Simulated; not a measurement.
# Na2N4P2, a composed functional: a self-consistent calculation at fixed positions

Program: an electronic-structure code (development build), plane waves with its own PAW datasets. The cell is strained, with displaced atoms. It was generated, and needn't be a real material.

## Input

Lengths are in Å, energies in eV and positions fractional. Keys for the starting density, mixing and convergence are left out.

```yaml
crystal:
  lattice:
    - [-2.566921, 2.651226, 3.615853]
    - [2.590732, -2.572785, 3.576916]
    - [2.533528, 2.539392, -3.559945]
  atoms:
    - { symbol: Na, position: [0.494616, 0.500923, 0.004503] }
    - { symbol: Na, position: [0.236959, 0.744501, 0.500669] }
    - { symbol: "N", position: [0.386501, 0.258481, 0.376137] }
    - { symbol: "N", position: [0.744731, 0.135952, 0.145245] }
    - { symbol: "N", position: [0.875897, 0.997314, 0.632248] }
    - { symbol: "N", position: [0.004681, 0.627068, 0.88126] }
    - { symbol: P, position: [0.995652, 0.001528, 0.000911] }
    - { symbol: P, position: [0.754348, 0.255717, 0.51963] }
kpoints:
  mp_grid: { grid: [4, 4, 5], shift: [0.5, 0.0, 0.0] }
magnetization:
  spin_polarized: false
scf:
  occupations: { method: methfessel_paxton, width: 0.0429 }
  lower_state_search: "off"
hamiltonian:
  pseudopotentials: { kind: paw }
  xc: { exchange: { rpbe: 0.64, pbe: 0.36 }, correlation: pbesol }
basis:
  ecutwfc: 420
```

## Result

- Free energy: -6048.6913 eV per cell, -756.0864 eV per atom (its zero depends on the PAW datasets)
- Energy extrapolated to zero smearing: -6048.6913 eV per cell
- Valence electrons: 48
- k-points at the start of the run: 40
- Spin: not polarised

Electrons near each atom are the smooth valence density's integral over a sphere (radii in Å: Na 1.40, N 1.02, P 1.39). The spheres may overlap, only waves up to 11 Å⁻¹ are summed, and the values aren't ionic charges.

| Atom | Electrons |
|---|---|
| Na 1 | 8.35 |
| Na 2 | 8.35 |
| N 3 | 5.15 |
| N 4 | 5.17 |
| N 5 | 5.25 |
| N 6 | 5.21 |
| P 7 | 6.69 |
| P 8 | 7.20 |

Long-wave Fourier components of the smooth valence density, as the integral over the cell of the density times exp(-iG·r), in electrons:

| h k l | d, Å | Re | Im |
|---|---|---|---|
| 1 0 0 | 4.252 | -0.21 | -0.61 |
| 0 1 0 | 4.186 | -1.36 | 0.50 |
| 0 1 -1 | 4.165 | -0.30 | -0.84 |
| 1 0 -1 | 4.160 | -1.23 | -0.56 |
| 1 -1 0 | 3.670 | -0.31 | -0.38 |
| 0 0 1 | 3.623 | -0.15 | -0.23 |
| 1 1 -1 | 3.596 | -0.56 | -0.51 |
| 1 -1 1 | 2.595 | 8.26 | 0.56 |
| 2 0 -1 | 2.582 | 14.6 | -7.00 |
| 1 1 0 | 2.578 | 14.9 | 9.89 |
| 1 -1 -1 | 2.562 | 8.45 | 0.12 |
| 0 2 -1 | 2.555 | 14.3 | -8.47 |
| 1 1 -2 | 2.527 | 13.6 | 9.09 |
| 2 -1 0 | 2.225 | -11.7 | 3.73 |

This state isn't known to be the ground state.
